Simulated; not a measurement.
# Ni4HoCd, PBE: a self-consistent calculation at fixed positions

Program: an electronic-structure code (development build), plane waves with its own PAW datasets. The cell is a known structure type with other elements put in, at an estimated volume. It was generated, and needn't be a real material.

## Input

Lengths are in Å, energies in eV and positions fractional. Keys for the starting density, mixing and convergence are left out.

```yaml
crystal:
  lattice:
    - [0.0, 3.43202229, 3.43202229]
    - [3.43202229, 0.0, 3.43202229]
    - [3.43202229, 3.43202229, 0.0]
  atoms:
    - { symbol: Ni, position: [0.62567, 0.62567, 0.62567], spin: 2.0 }
    - { symbol: Ni, position: [0.12299, 0.62567, 0.62567], spin: 2.0 }
    - { symbol: Ni, position: [0.62567, 0.62567, 0.12299], spin: 2.0 }
    - { symbol: Ni, position: [0.62567, 0.12299, 0.62567], spin: 2.0 }
    - { symbol: Ho, position: [0.25, 0.25, 0.25], spin: 4.0 }
    - { symbol: Cd, position: [0.0, 0.0, 0.0], spin: 0.0 }
kpoints:
  mp_grid: { grid: [5, 5, 5], shift: [0.0, 0.0, 0.0] }
magnetization:
  spin_polarized: true
scf:
  occupations: { method: fermi_dirac }
hamiltonian:
  pseudopotentials: { kind: paw }
  xc: pbe
basis:
  ecutwfc: 420
```

## Result

- Free energy: -42934.3468 eV per cell, -7155.7245 eV per atom (its zero depends on the PAW datasets)
- Energy extrapolated to zero smearing: -42934.2443 eV per cell
- Valence electrons: 113
- k-points at the start of the run: 63 (the crystal's symmetry wasn't imposed)
- Spin: collinear
- Total spin moment of the cell: about 4.1 μB

Electrons near each atom are the smooth valence density's integral over a sphere (radii in Å: Ni 1.38, Ho 1.40, Cd 1.40). The spheres may overlap, only waves up to 11 Å⁻¹ are summed, and the values aren't ionic charges. The spin moments are the program's own, from other spheres that don't overlap.

| Atom | Electrons | Spin moment, μB |
|---|---|---|
| Ni 1 | 18.04 | 0.08 |
| Ni 2 | 18.04 | 0.08 |
| Ni 3 | 18.04 | 0.08 |
| Ni 4 | 18.04 | 0.08 |
| Ho 5 | 19.06 | 3.78 |
| Cd 6 | 18.93 | -0.01 |

Long-wave Fourier components of the smooth valence density, as its integral over the cell times exp(-iG·r), in electrons:

| h k l | d, Å | Re | Im |
|---|---|---|---|
| 0 0 1 | 3.963 | -5.57 | 5.90 |
| 0 1 0 | 3.963 | -5.57 | 5.90 |
| 1 0 0 | 3.963 | -5.57 | 5.90 |
| 1 1 1 | 3.963 | -5.57 | -5.90 |
| 0 1 1 | 3.432 | -0.57 | 0.00 |
| 1 0 1 | 3.432 | -0.56 | 0.00 |
| 1 1 0 | 3.432 | -0.56 | 0.00 |
| 1 2 1 | 2.427 | 22.7 | 0.00 |
| 2 1 1 | 2.427 | 22.7 | 0.00 |
| 0 1 -1 | 2.427 | 22.7 | 0.00 |
| 1 0 -1 | 2.427 | 22.7 | 0.00 |
| 1 1 2 | 2.427 | 22.7 | 0.00 |
| 1 -1 0 | 2.427 | 22.7 | 0.00 |
| 0 1 2 | 2.070 | 24.9 | 24.8 |

This state isn't known to be the ground state. An open f shell has many self-consistent states, and a run often ends in a higher one.
